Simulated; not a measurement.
# Ba2Ga2H2Sn2, r2SCAN: a self-consistent calculation at fixed positions

Program: an electronic-structure code (development build), plane waves with its own PAW datasets. The cell is disordered. It was generated, and needn't be a real material.

## Input

Lengths are in Å, energies in eV and positions fractional. Keys for the starting density, mixing and convergence are left out.

```yaml
crystal:
  lattice:
    - [5.383045, -0.319547, 1.247717]
    - [0.037415, 5.992579, -0.249465]
    - [-0.225996, 0.334536, 6.477791]
  atoms:
    - { symbol: Ba, position: [0.217891, 0.459977, 0.619876] }
    - { symbol: Ba, position: [0.670339, 0.9962, 0.696693] }
    - { symbol: Ga, position: [0.033604, 0.861609, 0.028407] }
    - { symbol: Ga, position: [0.308384, 0.261117, 0.079071] }
    - { symbol: H, position: [0.693525, 0.541308, 0.701183] }
    - { symbol: H, position: [0.064488, 0.525405, 0.124157] }
    - { symbol: Sn, position: [0.457398, 0.827808, 0.211242] }
    - { symbol: Sn, position: [0.784254, 0.236363, 0.200616] }
kpoints:
  mp_grid: { grid: [4, 3, 3], shift: [0.5, 0.5, 0.0] }
magnetization:
  spin_polarized: false
scf:
  occupations: { method: fermi_dirac, width: 0.0105 }
  lower_state_search: "off"
hamiltonian:
  pseudopotentials: { kind: paw }
  xc: r2scan
basis:
  ecutwfc: 500
```

## Result

- Free energy: -31619.0191 eV per cell, -3952.3774 eV per atom (its zero depends on the PAW datasets)
- Energy extrapolated to zero smearing: -31619.0179 eV per cell
- Valence electrons: 76
- k-points at the start of the run: 18
- Spin: not polarised

Electrons near each atom are the smooth valence density's integral over a sphere (radii in Å: Ba 1.40, Ga 1.40, H 0.66, Sn 1.40). The spheres may overlap, only waves up to 11 Å⁻¹ are summed, and the values aren't ionic charges.

| Atom | Electrons |
|---|---|
| Ba 1 | 7.35 |
| Ba 2 | 7.38 |
| Ga 3 | 11.88 |
| Ga 4 | 11.91 |
| H 5 | 0.60 |
| H 6 | 0.56 |
| Sn 7 | 12.23 |
| Sn 8 | 12.23 |

Long-wave Fourier components of the smooth valence density, as the integral over the cell of the density times exp(-iG·r), in electrons:

| h k l | d, Å | Re | Im |
|---|---|---|---|
| 0 0 1 | 6.373 | 21.1 | -18.6 |
| 0 1 0 | 5.985 | 11.7 | -5.22 |
| 1 0 0 | 5.425 | -3.14 | -4.82 |
| 1 0 1 | 4.581 | 5.98 | -1.51 |
| 0 1 1 | 4.411 | 5.56 | -6.57 |
| 0 1 -1 | 4.316 | 13.4 | 3.85 |
| 1 -1 0 | 4.154 | -4.26 | 7.58 |
| 1 1 0 | 3.897 | 1.25 | 7.96 |
| 1 0 -1 | 3.792 | 5.83 | -11.4 |
| 1 -1 1 | 3.707 | 9.00 | -4.37 |
| 1 1 1 | 3.572 | -8.48 | -3.39 |
| 1 -1 -1 | 3.290 | 7.54 | -20.3 |
| 0 0 2 | 3.187 | -3.86 | -26.9 |
| 1 1 -1 | 3.123 | 13.6 | 9.73 |

This state isn't known to be the ground state.
